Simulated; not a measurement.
# Au2Cd2, PBE: a self-consistent calculation at fixed positions

Program: an electronic-structure code (development build), plane waves with its own PAW datasets. The cell is strained, with displaced atoms. It was generated, and needn't be a real material.

## Input

Lengths are in Å, energies in eV and positions fractional. Keys for the starting density, mixing and convergence are left out.

```yaml
crystal:
  lattice:
    - [3.317911, -0.078784, -3.298141]
    - [-0.07338, 3.432874, 0.005404]
    - [3.518724, -0.067976, 3.498955]
  atoms:
    - { symbol: Au, position: [0.987839, 0.966125, 0.004339] }
    - { symbol: Au, position: [0.501485, 0.995005, 0.509672] }
    - { symbol: Cd, position: [0.017731, 0.460283, 0.478932] }
    - { symbol: Cd, position: [0.487584, 0.485176, 0.985284] }
kpoints:
  mp_grid: { grid: [4, 5, 4], shift: [0.0, 0.5, 0.5] }
magnetization:
  spin_polarized: false
scf:
  occupations: { method: fermi_dirac }
  lower_state_search: "off"
hamiltonian:
  pseudopotentials: { kind: paw }
  xc: pbe
basis:
  ecutwfc: 420
```

## Result

- Free energy: -42808.1676 eV per cell, -10702.0419 eV per atom (its zero depends on the PAW datasets)
- Energy extrapolated to zero smearing: -42808.1471 eV per cell
- Valence electrons: 78
- k-points at the start of the run: 40
- Spin: not polarised

Electrons near each atom are the smooth valence density's integral over a sphere (radii in Å: Au 1.40, Cd 1.40). The spheres may overlap, only waves up to 11 Å⁻¹ are summed, and the values aren't ionic charges.

| Atom | Electrons |
|---|---|
| Au 1 | 17.77 |
| Au 2 | 17.78 |
| Cd 3 | 18.73 |
| Cd 4 | 18.72 |

Long-wave Fourier components of the smooth valence density, as its integral over the cell times exp(-iG·r), in electrons:

| h k l | d, Å | Re | Im |
|---|---|---|---|
| 0 0 1 | 4.961 | 0.10 | -0.15 |
| 1 0 0 | 4.676 | -0.10 | -1.84 |
| 0 1 0 | 3.430 | -2.90 | -1.80 |
| 1 0 1 | 3.412 | -2.95 | -3.05 |
| 1 0 -1 | 3.394 | -2.78 | 5.74 |
| 0 1 -1 | 2.859 | -0.37 | 3.16 |
| 1 -1 0 | 2.811 | 0.73 | 3.28 |
| 0 1 1 | 2.786 | -0.88 | 4.75 |
| 1 1 0 | 2.724 | -0.50 | 3.22 |
| 0 0 2 | 2.480 | 41.7 | 3.47 |
| 1 -1 1 | 2.473 | 41.7 | -4.25 |
| 1 -1 -1 | 2.419 | 39.8 | -7.39 |
| 1 1 -1 | 2.407 | 40.5 | 4.59 |
| 1 1 1 | 2.369 | 39.2 | 7.85 |

This state isn't known to be the ground state.
